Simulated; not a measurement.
# N4Li4H8, r2SCAN: a self-consistent calculation at fixed positions

Program: an electronic-structure code (development build), plane waves with its own PAW datasets. The cell is a slab in vacuum. It was generated, and needn't be a real material.

## Input

Lengths are in Å, energies in eV and positions fractional. Keys for the starting density, mixing and convergence are left out.

```yaml
crystal:
  lattice:
    - [4.970356, 0.0, 0.0]
    - [2.518461, -5.626226, 0.0]
    - [0.0, 0.0, 16.267712]
  atoms:
    - { symbol: "N", position: [0.512627, 0.49999, 0.201611] }
    - { symbol: "N", position: [0.187527, 0.129383, 0.25642] }
    - { symbol: "N", position: [0.092984, 0.299218, 0.052355] }
    - { symbol: "N", position: [0.804366, 0.933839, 0.116463] }
    - { symbol: Li, position: [0.488053, 0.027478, 0.019837] }
    - { symbol: Li, position: [0.897324, 0.217333, 0.155974] }
    - { symbol: H, position: [0.404878, 0.448828, 0.156715] }
    - { symbol: H, position: [0.372992, 0.066186, 0.225944] }
    - { symbol: H, position: [0.196421, 0.371563, 0.094679] }
    - { symbol: H, position: [0.624459, 0.973017, 0.15635] }
    - { symbol: H, position: [0.514614, 0.648866, 0.175704] }
    - { symbol: H, position: [0.43122, 0.628041, 0.028314] }
    - { symbol: H, position: [0.942849, 0.446077, 0.025639] }
    - { symbol: H, position: [0.894707, 0.750578, 0.124194] }
    - { symbol: Li, position: [0.985132, 0.031417, 0.020372] }
    - { symbol: Li, position: [0.097364, 0.807679, 0.225103] }
kpoints:
  mp_grid: { grid: [4, 3, 1], shift: [0.0, 0.0, 0.0] }
magnetization:
  spin_polarized: false
scf:
  occupations: { method: fermi_dirac }
  lower_state_search: "off"
hamiltonian:
  pseudopotentials: { kind: paw }
  xc: r2scan
basis:
  ecutwfc: 500
```

## Result

- Free energy: -2486.4223 eV per cell, -155.4014 eV per atom (its zero depends on the PAW datasets)
- Energy extrapolated to zero smearing: -2486.2639 eV per cell
- Valence electrons: 40
- k-points at the start of the run: 7
- Spin: not polarised

Electrons near each atom are the smooth valence density's integral over a sphere (radii in Å: N 1.02, Li 1.40, H 0.66). The spheres may overlap, only waves up to 11 Å⁻¹ are summed, and the values aren't ionic charges.

| Atom | Electrons |
|---|---|
| N 1 | 5.15 |
| N 2 | 4.72 |
| N 3 | 5.25 |
| N 4 | 5.24 |
| Li 5 | 2.78 |
| Li 6 | 3.23 |
| H 7 | 0.97 |
| H 8 | 1.07 |
| H 9 | 0.90 |
| H 10 | 0.92 |
| H 11 | 0.99 |
| H 12 | 0.53 |
| H 13 | 0.98 |
| H 14 | 0.93 |
| Li 15 | 2.94 |
| Li 16 | 2.70 |

Long-wave Fourier components of the smooth valence density, as its integral over the cell times exp(-iG·r), in electrons:

| h k l | d, Å | Re | Im |
|---|---|---|---|
| 0 0 1 | 16.268 | 22.5 | -25.8 |
| 0 0 2 | 8.134 | -2.75 | -19.9 |
| 0 1 0 | 5.626 | 5.39 | -6.26 |
| 0 0 3 | 5.423 | -4.01 | -2.33 |
| 0 1 1 | 5.317 | 0.09 | -6.38 |
| 0 1 -1 | 5.317 | 6.30 | -1.00 |
| 0 1 2 | 4.627 | 0.00 | -3.01 |
| 0 1 -2 | 4.627 | 2.88 | -0.19 |
| 1 1 0 | 4.556 | 1.30 | -3.05 |
| 1 0 0 | 4.537 | 4.30 | -2.72 |
| 1 1 1 | 4.388 | -3.34 | -3.35 |
| 1 1 -1 | 4.388 | 0.51 | 3.43 |
| 1 0 1 | 4.370 | 1.73 | -0.22 |
| 1 0 -1 | 4.370 | 6.08 | 2.43 |

This state isn't known to be the ground state.
